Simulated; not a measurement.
# PtMg, PBE: a self-consistent calculation at fixed positions

Program: an electronic-structure code (development build), plane waves with its own PAW datasets. The cell is a known structure type with other elements put in, at an estimated volume, with no exact symmetry. It was generated, and needn't be a real material.

## Input

Lengths are in Å, energies in eV and positions fractional. Keys for the starting density, mixing and convergence are left out.

```yaml
crystal:
  lattice:
    - [3.19621857, 0.04797565, -0.01923461]
    - [0.04797565, 3.22976524, -0.11345234]
    - [-0.01923461, -0.11345234, 3.27024722]
  atoms:
    - { symbol: Pt, position: [0.513581, 0.530649, 0.490948] }
    - { symbol: Mg, position: [0.997898, 0.998117, 0.010926] }
kpoints:
  mp_grid: { grid: [6, 6, 6], shift: [0.0, 0.5, 0.5] }
magnetization:
  spin_polarized: false
scf:
  occupations: { method: fermi_dirac }
  lower_state_search: "off"
hamiltonian:
  pseudopotentials: { kind: paw }
  xc: pbe
basis:
  ecutwfc: 420
```

## Result

- Free energy: -14448.3792 eV per cell, -7224.1896 eV per atom (its zero depends on the PAW datasets)
- Energy extrapolated to zero smearing: -14448.3641 eV per cell
- Valence electrons: 28
- k-points at the start of the run: 108
- Spin: not polarised

Electrons near each atom are the smooth valence density's integral over a sphere (radii in Å: Pt 1.40, Mg 1.40). The spheres may overlap, only waves up to 11 Å⁻¹ are summed, and the values aren't ionic charges.

| Atom | Electrons |
|---|---|
| Pt 1 | 16.91 |
| Mg 2 | 9.19 |

Long-wave Fourier components of the smooth valence density, as its integral over the cell times exp(-iG·r), in electrons:

| h k l | d, Å | Re | Im |
|---|---|---|---|
| 0 0 1 | 3.264 | -4.33 | -1.18 |
| 0 1 0 | 3.223 | -4.03 | 2.33 |
| 1 0 0 | 3.195 | -4.14 | 1.09 |
| 0 1 -1 | 2.377 | 14.4 | -1.54 |
| 1 1 0 | 2.303 | 13.9 | -2.03 |
| 1 0 -1 | 2.295 | 14.0 | -0.61 |
| 1 0 1 | 2.272 | 13.9 | -0.56 |
| 1 -1 0 | 2.236 | 13.7 | 0.82 |
| 0 1 1 | 2.218 | 13.5 | -1.36 |
| 1 1 -1 | 1.935 | -0.05 | 2.50 |
| 1 -1 1 | 1.881 | -0.09 | -1.30 |
| 1 1 1 | 1.833 | 0.16 | 0.94 |
| 1 -1 -1 | 1.811 | 0.12 | 0.11 |
| 0 0 2 | 1.632 | 9.05 | -0.20 |

This state isn't known to be the ground state.
